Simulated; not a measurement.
# O6CoCuSr2, r2SCAN +U: a self-consistent calculation at fixed positions

Program: an electronic-structure code (development build), plane waves with its own PAW datasets. The cell is a known structure type with other elements put in, then strained and with its atoms displaced. It was generated, and needn't be a real material.

## Input

Lengths are in Å, energies in eV and positions fractional. Keys for the starting density, mixing and convergence are left out.

```yaml
crystal:
  lattice:
    - [-0.048989, 5.654491, 0.16182]
    - [5.505855, -0.048989, -0.006861]
    - [2.733336, 2.687102, -3.933131]
  atoms:
    - { symbol: O, position: [0.255407, 0.296369, 0.971668] }
    - { symbol: O, position: [0.296772, 0.760341, 0.019532] }
    - { symbol: O, position: [0.770687, 0.708688, 0.009837] }
    - { symbol: O, position: [0.73284, 0.256864, 0.976559] }
    - { symbol: Co, position: [0.005201, 0.023778, 0.988347], spin: 3.0 }
    - { symbol: Cu, position: [0.477812, 0.494072, 0.00748], spin: -1.0 }
    - { symbol: Sr, position: [0.726414, 0.219812, 0.530397] }
    - { symbol: Sr, position: [0.258203, 0.761092, 0.483339] }
    - { symbol: O, position: [0.253113, 0.251219, 0.504597] }
    - { symbol: O, position: [0.748761, 0.747381, 0.516366] }
kpoints:
  mp_grid: { grid: [4, 4, 5], shift: [0.5, 0.0, 0.5] }
magnetization:
  spin_polarized: true
scf:
  occupations: { method: fermi_dirac }
hamiltonian:
  pseudopotentials: { kind: paw }
  xc: r2scan
  hubbard:
    projectors: all-electron-ortho-atomic
    sites:
      - { species: Co, l: d, u_eff: 6.02 }
      - { species: Cu, l: d, u_eff: 1.63 }
    double_counting: amf
basis:
  ecutwfc: 500
```

## Result

- Free energy: -22287.6697 eV per cell, -2228.7670 eV per atom (its zero depends on the PAW datasets)
- Energy extrapolated to zero smearing: -22287.5896 eV per cell
- Valence electrons: 92
- k-points at the start of the run: 40
- Spin: collinear
- Total spin moment of the cell: about 0.1 μB

Electrons near each atom are the smooth valence density's integral over a sphere (radii in Å: O 0.95, Co 1.39, Cu 1.40, Sr 1.40). The spheres may overlap, only waves up to 11 Å⁻¹ are summed, and the values aren't ionic charges. The spin moments are the program's own, from other spheres that don't overlap.

| Atom | Electrons | Spin moment, μB |
|---|---|---|
| O 1 | 5.69 | -0.06 |
| O 2 | 5.65 | -0.06 |
| O 3 | 5.55 | -0.37 |
| O 4 | 5.61 | -0.26 |
| Co 5 | 16.49 | 0.42 |
| Cu 6 | 19.72 | 0.67 |
| Sr 7 | 8.01 | 0.00 |
| Sr 8 | 8.02 | 0.00 |
| O 9 | 5.63 | -0.07 |
| O 10 | 5.57 | -0.27 |

Long-wave Fourier components of the smooth valence density, as its integral over the cell times exp(-iG·r), in electrons:

| h k l | d, Å | Re | Im |
|---|---|---|---|
| 1 0 0 | 4.745 | -5.10 | -2.74 |
| 0 1 1 | 4.541 | -2.22 | -1.03 |
| 0 1 0 | 4.534 | -3.42 | -2.65 |
| 1 0 1 | 4.496 | -4.63 | -0.70 |
| 0 0 1 | 4.006 | 27.5 | 2.21 |
| 1 -1 0 | 3.977 | 27.0 | 3.03 |
| 1 1 1 | 3.908 | 26.7 | -1.82 |
| 1 -1 -1 | 2.883 | 25.6 | 1.82 |
| 1 1 0 | 2.853 | 25.2 | 0.83 |
| 2 0 1 | 2.823 | 26.9 | 5.28 |
| 1 -1 1 | 2.765 | 24.5 | 3.40 |
| 0 2 1 | 2.753 | 25.7 | -1.48 |
| 1 1 2 | 2.745 | 24.2 | 0.95 |
| 1 0 -1 | 2.470 | -0.75 | -3.24 |

A later search on this cell and these settings reached a state 1.5 meV per atom lower, so the state above isn't the ground state.
